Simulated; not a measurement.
# PbSe, HSE06 with spin-orbit coupling: a self-consistent calculation at fixed positions

Program: an electronic-structure code (development build), plane waves with its own PAW datasets. The cell matches entry 9000002 of the Crystallography Open Database, at 1.010 times its volume per atom.

## Input

Lengths are in Å, energies in eV and positions fractional. Keys for the starting density, mixing and convergence are left out.

```yaml
crystal:
  lattice:
    - [0.0, 3.080464, 3.080464]
    - [3.080464, 0.0, 3.080464]
    - [3.080464, 3.080464, 0.0]
  atoms:
    - { symbol: Pb, position: [0.0, 0.0, 0.0] }
    - { symbol: Se, position: [0.5, 0.5, 0.5] }
kpoints:
  mp_grid: { grid: [3, 3, 3], shift: [0, 0, 0] }
magnetization:
  noncollinear: true
  spin_orbit: true
scf:
  occupations: { method: fermi_dirac }
hamiltonian:
  pseudopotentials: { kind: paw_fr }
  xc: hse06
basis:
  ecutwfc: 420
```

## Result

The hybrid ran on the mesh above. Its free energy and density were then corrected to a 5×5×5 mesh, by adding the change that a PBE run showed between the two meshes.

- Free energy: -17391.4470 eV per cell, -8695.7235 eV per atom (its zero depends on the PAW datasets)
- Valence electrons: 30
- k-points at the start of the run: 4
- Spin: spinor wavefunctions, with every site's spin moment under 0.01 μB

Electrons near each atom are the smooth valence density's integral over a sphere (radii in Å: Pb 1.40, Se 1.40). The spheres may overlap, only waves up to 11 Å⁻¹ are summed, and the values aren't ionic charges.

| Atom | Electrons |
|---|---|
| Pb 1 | 11.87 |
| Se 2 | 15.01 |

Long-wave Fourier components of the smooth valence density, as its integral over the cell times exp(-iG·r), in electrons:

| h k l | d, Å | Re | Im |
|---|---|---|---|
| 0 0 1 | 3.557 | -3.36 | 0.00 |
| 0 1 0 | 3.557 | -3.36 | 0.00 |
| 1 0 0 | 3.557 | -3.36 | 0.00 |
| 1 1 1 | 3.557 | -3.36 | 0.00 |
| 0 1 1 | 3.080 | 18.8 | 0.00 |
| 1 0 1 | 3.080 | 18.8 | 0.00 |
| 1 1 0 | 3.080 | 18.8 | 0.00 |
| 0 1 -1 | 2.178 | 13.4 | 0.00 |
| 1 0 -1 | 2.178 | 13.4 | 0.00 |
| 1 1 2 | 2.178 | 13.4 | 0.00 |
| 1 2 1 | 2.178 | 13.4 | 0.00 |
| 1 -1 0 | 2.178 | 13.4 | 0.00 |
| 2 1 1 | 2.178 | 13.4 | 0.00 |
| 0 1 2 | 1.858 | -3.40 | 0.00 |

This state isn't known to be the ground state.
